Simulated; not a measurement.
# I6C2H2, PBE: a self-consistent calculation at fixed positions

Program: an electronic-structure code (development build), plane waves with its own PAW datasets. The cell matches entry 5900001 of the Crystallography Open Database, at 1.050 times its volume per atom.

## Input

Lengths are in Å, energies in eV and positions fractional. Keys for the starting density, mixing and convergence are left out.

```yaml
crystal:
  lattice:
    - [3.470825, 6.011641, 0.0]
    - [-3.470825, 6.011641, 0.0]
    - [0.0, 0.0, 7.653092]
  atoms:
    - { symbol: I, position: [0.356, 0.688, 0.0] }
    - { symbol: I, position: [0.312, 0.044, 0.5] }
    - { symbol: I, position: [0.956, 0.356, 0.0] }
    - { symbol: I, position: [0.644, 0.312, 0.5] }
    - { symbol: I, position: [0.688, 0.956, 0.0] }
    - { symbol: I, position: [0.044, 0.644, 0.5] }
    - { symbol: C, position: [0.66667, 0.66666, 0.096] }
    - { symbol: C, position: [0.33334, 0.33333, 0.596] }
    - { symbol: H, position: [0.66667, 0.66666, 0.239] }
    - { symbol: H, position: [0.33334, 0.33333, 0.739] }
kpoints:
  mp_grid: { grid: [3, 3, 3], shift: [0.0, 0.0, 0.5] }
magnetization:
  spin_polarized: false
scf:
  occupations: { method: methfessel_paxton, width: 0.0674 }
  lower_state_search: "off"
hamiltonian:
  pseudopotentials: { kind: paw }
  xc: pbe
basis:
  ecutwfc: 420
```

## Result

- Free energy: -45607.8160 eV per cell, -4560.7816 eV per atom (its zero depends on the PAW datasets)
- Energy extrapolated to zero smearing: -45607.8160 eV per cell
- Valence electrons: 112
- k-points at the start of the run: 6
- Spin: not polarised

Electrons near each atom are the smooth valence density's integral over a sphere (radii in Å: I 1.40, C 1.06, H 0.66). The spheres may overlap, only waves up to 11 Å⁻¹ are summed, and the values aren't ionic charges.

| Atom | Electrons |
|---|---|
| I 1 | 15.07 |
| I 2 | 15.07 |
| I 3 | 15.07 |
| I 4 | 15.07 |
| I 5 | 15.07 |
| I 6 | 15.07 |
| C 7 | 3.80 |
| C 8 | 3.80 |
| H 9 | 0.86 |
| H 10 | 0.86 |

Long-wave Fourier components of the smooth valence density, as its integral over the cell times exp(-iG·r), in electrons:

| h k l | d, Å | Re | Im |
|---|---|---|---|
| 0 1 0 | 6.012 | -5.30 | 0.00 |
| 1 0 0 | 6.012 | -5.30 | 0.00 |
| 1 1 0 | 6.012 | -5.30 | 0.00 |
| 0 1 1 | 4.728 | 4.28 | 15.6 |
| 0 1 -1 | 4.728 | -4.28 | 15.6 |
| 1 0 1 | 4.728 | 4.28 | 15.6 |
| 1 0 -1 | 4.728 | -4.28 | 15.6 |
| 1 1 1 | 4.728 | -4.28 | -15.6 |
| 1 1 -1 | 4.728 | 4.28 | -15.6 |
| 0 0 2 | 3.826 | 72.4 | -5.68 |
| 1 2 0 | 3.471 | -25.5 | 0.00 |
| 1 -1 0 | 3.471 | -25.5 | 0.00 |
| 2 1 0 | 3.471 | -25.5 | 0.00 |
| 0 1 2 | 3.228 | -0.99 | 2.24 |

This state isn't known to be the ground state.
